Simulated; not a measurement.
# NiFe, PBE: a self-consistent calculation at fixed positions

Program: an electronic-structure code (development build), plane waves with its own PAW datasets. The cell is a known structure type with other elements put in, at an estimated volume. It was generated, and needn't be a real material.

## Input

Lengths are in Å, energies in eV and positions fractional. Keys for the starting density, mixing and convergence are left out.

```yaml
crystal:
  lattice:
    - [3.63595868, 1.81797934, 1.81797934]
    - [1.81797934, 3.63595868, 1.81797934]
    - [1.81797934, 1.81797934, 3.63595868]
  atoms:
    - { symbol: Ni, position: [0.0, 0.0, 0.0], spin: 1.2, spin_axis: [0.0, 0.0, 1.0] }
    - { symbol: Fe, position: [0.5, 0.5, 0.5], spin: 2.4, spin_axis: [0.86603, 0.0, -0.5] }
kpoints:
  mp_grid: { grid: [8, 8, 8], shift: [0.5, 0.5, 0.5] }
magnetization:
  noncollinear: true
  spin_orbit: false
scf:
  occupations: { method: fermi_dirac, width: 0.0312 }
hamiltonian:
  pseudopotentials: { kind: paw }
  xc: pbe
basis:
  ecutwfc: 420
```

## Result

The moments were held by a constraint that the input above leaves out: spin_locking {"lock_directions": true}.

- Free energy: -10320.0108 eV per cell, -5160.0054 eV per atom (its zero depends on the PAW datasets)
- Energy extrapolated to zero smearing: -10320.0064 eV per cell
- Valence electrons: 34
- k-points at the start of the run: 60
- Spin: spinor wavefunctions
- Total spin moment of the cell: about (2.4, 0.0, -1.4) μB

Electrons near each atom are the smooth valence density's integral over a sphere (radii in Å: Ni 1.38, Fe 1.40). The spheres may overlap, only waves up to 11 Å⁻¹ are summed, and the values aren't ionic charges. The spin moments are the program's own, under a smooth weight round each atom that overlaps its neighbours', so an atom can show some of a neighbour's spin and they needn't add up to the total.

| Atom | Electrons | Spin moment (x, y, z), μB |
|---|---|---|
| Ni 1 | 17.82 | 0.03, 0.00, -0.02 |
| Fe 2 | 15.80 | 2.33, 0.00, -1.34 |

Long-wave Fourier components of the smooth valence density, as its integral over the cell times exp(-iG·r), in electrons:

| h k l | d, Å | Re | Im |
|---|---|---|---|
| 1 1 1 | 4.198 | 2.16 | 0.00 |
| 0 0 1 | 2.193 | 2.16 | 0.00 |
| 0 1 0 | 2.193 | 2.16 | 0.00 |
| 1 0 0 | 2.193 | 2.16 | 0.00 |
| 0 1 1 | 2.099 | 19.6 | 0.00 |
| 1 0 1 | 2.099 | 19.6 | 0.00 |
| 2 2 2 | 2.099 | 19.6 | 0.00 |
| 1 1 0 | 2.099 | 19.6 | 0.00 |
| 1 1 2 | 1.818 | 17.2 | 0.00 |
| 1 2 1 | 1.818 | 17.2 | 0.00 |
| 2 1 1 | 1.818 | 17.2 | 0.00 |
| 1 2 2 | 1.668 | 1.93 | 0.00 |
| 2 1 2 | 1.668 | 1.93 | 0.00 |
| 2 2 1 | 1.668 | 1.93 | 0.00 |
